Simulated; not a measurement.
# Ba2Zn2S2O2, r2SCAN: a self-consistent calculation at fixed positions

Program: an electronic-structure code (development build), plane waves with its own PAW datasets. The cell is strained, with displaced atoms. It was generated, and needn't be a real material.

## Input

Lengths are in Å, energies in eV and positions fractional. Keys for the starting density, mixing and convergence are left out.

```yaml
crystal:
  lattice:
    - [3.894563, 0.036269, -0.047265]
    - [1.888446, -6.260531, 0.116788]
    - [0.072981, 0.133657, -6.00154]
  atoms:
    - { symbol: Ba, position: [0.407533, 0.215538, 0.762271] }
    - { symbol: Ba, position: [0.60191, 0.787532, 0.261545] }
    - { symbol: Zn, position: [0.105173, 0.813984, 0.754322] }
    - { symbol: Zn, position: [0.881781, 0.206245, 0.247214] }
    - { symbol: S, position: [0.690779, 0.603002, 0.750174] }
    - { symbol: S, position: [0.310074, 0.394697, 0.253757] }
    - { symbol: O, position: [0.003232, 0.986672, 0.006668] }
    - { symbol: O, position: [0.982273, 0.995899, 0.507301] }
kpoints:
  mp_grid: { grid: [5, 3, 3], shift: [0.0, 0.5, 0.0] }
magnetization:
  spin_polarized: false
scf:
  occupations: { method: fermi_dirac, width: 0.0476 }
  lower_state_search: "off"
hamiltonian:
  pseudopotentials: { kind: paw }
  xc: r2scan
basis:
  ecutwfc: 500
```

## Result

- Free energy: -21539.8385 eV per cell, -2692.4798 eV per atom (its zero depends on the PAW datasets)
- Energy extrapolated to zero smearing: -21539.8385 eV per cell
- Valence electrons: 68
- k-points at the start of the run: 23
- Spin: not polarised

Electrons near each atom are the smooth valence density's integral over a sphere (radii in Å: Ba 1.40, Zn 1.40, S 1.32, O 0.95). The spheres may overlap, only waves up to 11 Å⁻¹ are summed, and the values aren't ionic charges.

| Atom | Electrons |
|---|---|
| Ba 1 | 7.41 |
| Ba 2 | 7.41 |
| Zn 3 | 12.05 |
| Zn 4 | 11.71 |
| S 5 | 5.46 |
| S 6 | 5.50 |
| O 7 | 5.76 |
| O 8 | 5.71 |

Long-wave Fourier components of the smooth valence density, as the integral over the cell of the density times exp(-iG·r), in electrons:

| h k l | d, Å | Re | Im |
|---|---|---|---|
| 0 1 0 | 6.273 | 13.9 | 0.12 |
| 0 0 1 | 5.996 | 0.39 | 0.04 |
| 0 1 -1 | 4.434 | 12.7 | -1.42 |
| 0 1 1 | 4.242 | -12.4 | 0.67 |
| 1 0 0 | 3.737 | 13.8 | 1.30 |
| 1 1 0 | 3.700 | 17.1 | 0.93 |
| 1 0 1 | 3.224 | 10.3 | -0.57 |
| 1 1 1 | 3.162 | -7.70 | 0.44 |
| 0 2 0 | 3.137 | -9.17 | 2.88 |
| 1 1 -1 | 3.135 | 8.44 | -0.44 |
| 1 0 -1 | 3.122 | -9.56 | -1.28 |
| 0 0 2 | 2.998 | -19.7 | 0.48 |
| 1 -1 0 | 2.875 | 9.74 | -0.79 |
| 0 2 -1 | 2.831 | 2.31 | -1.03 |

This state isn't known to be the ground state.
